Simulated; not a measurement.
# Mo2Zn2O8, PBE: a self-consistent calculation at fixed positions

Program: an electronic-structure code (development build), plane waves with its own PAW datasets. The cell matches entry 2240887 of the Crystallography Open Database, at 0.998 times its volume per atom.

## Input

Lengths are in Å, energies in eV and positions fractional. Keys for the starting density, mixing and convergence are left out.

```yaml
crystal:
  lattice:
    - [4.695561, 0.0, 0.0]
    - [0.0, 5.735021, 0.0]
    - [-0.026566, 0.0, 4.893388]
  atoms:
    - { symbol: Mo, position: [0.0, 0.8119, 0.25] }
    - { symbol: Mo, position: [0.0, 0.1881, 0.75] }
    - { symbol: Zn, position: [0.5, 0.69182, 0.75] }
    - { symbol: Zn, position: [0.5, 0.30818, 0.25] }
    - { symbol: O, position: [0.2538, 0.6236, 0.4014] }
    - { symbol: O, position: [0.7462, 0.6236, 0.0986] }
    - { symbol: O, position: [0.7462, 0.3764, 0.5986] }
    - { symbol: O, position: [0.2538, 0.3764, 0.9014] }
    - { symbol: O, position: [0.7835, 0.895, 0.5603] }
    - { symbol: O, position: [0.2165, 0.895, 0.9397] }
    - { symbol: O, position: [0.2165, 0.105, 0.4397] }
    - { symbol: O, position: [0.7835, 0.105, 0.0603] }
kpoints:
  mp_grid: { grid: [4, 3, 4], shift: [0.5, 0.5, 0.0] }
magnetization:
  spin_polarized: false
scf:
  occupations: { method: fermi_dirac }
  lower_state_search: "off"
hamiltonian:
  pseudopotentials: { kind: paw }
  xc: pbe
basis:
  ecutwfc: 420
```

## Result

- Free energy: -21091.1441 eV per cell, -1757.5953 eV per atom (its zero depends on the PAW datasets)
- Energy extrapolated to zero smearing: -21091.1441 eV per cell
- Valence electrons: 100
- k-points at the start of the run: 16
- Spin: not polarised

Electrons near each atom are the smooth valence density's integral over a sphere (radii in Å: Mo 1.40, Zn 1.40, O 0.95). The spheres may overlap, only waves up to 11 Å⁻¹ are summed, and the values aren't ionic charges.

| Atom | Electrons |
|---|---|
| Mo 1 | 14.01 |
| Mo 2 | 14.01 |
| Zn 3 | 11.46 |
| Zn 4 | 11.46 |
| O 5 | 5.75 |
| O 6 | 5.75 |
| O 7 | 5.75 |
| O 8 | 5.75 |
| O 9 | 5.76 |
| O 10 | 5.76 |
| O 11 | 5.76 |
| O 12 | 5.76 |

Long-wave Fourier components of the smooth valence density, as its integral over the cell times exp(-iG·r), in electrons:

| h k l | d, Å | Re | Im |
|---|---|---|---|
| 0 1 0 | 5.735 | 2.85 | 0.00 |
| 1 0 0 | 4.696 | 4.73 | 0.00 |
| 0 1 1 | 3.723 | 2.97 | 0.00 |
| 0 1 -1 | 3.723 | -2.97 | 0.00 |
| 1 1 0 | 3.633 | 16.7 | 0.00 |
| 1 -1 0 | 3.633 | 16.7 | 0.00 |
| 1 1 -1 | 2.923 | -28.0 | 0.00 |
| 1 -1 -1 | 2.923 | 28.0 | 0.00 |
| 1 1 1 | 2.911 | 27.6 | 0.00 |
| 1 -1 1 | 2.911 | -27.6 | 0.00 |
| 0 2 0 | 2.868 | -17.9 | 0.00 |
| 0 2 1 | 2.474 | 4.02 | 0.00 |
| 0 2 -1 | 2.474 | -4.02 | 0.00 |
| 1 2 0 | 2.447 | 3.38 | 0.00 |

This state isn't known to be the ground state.
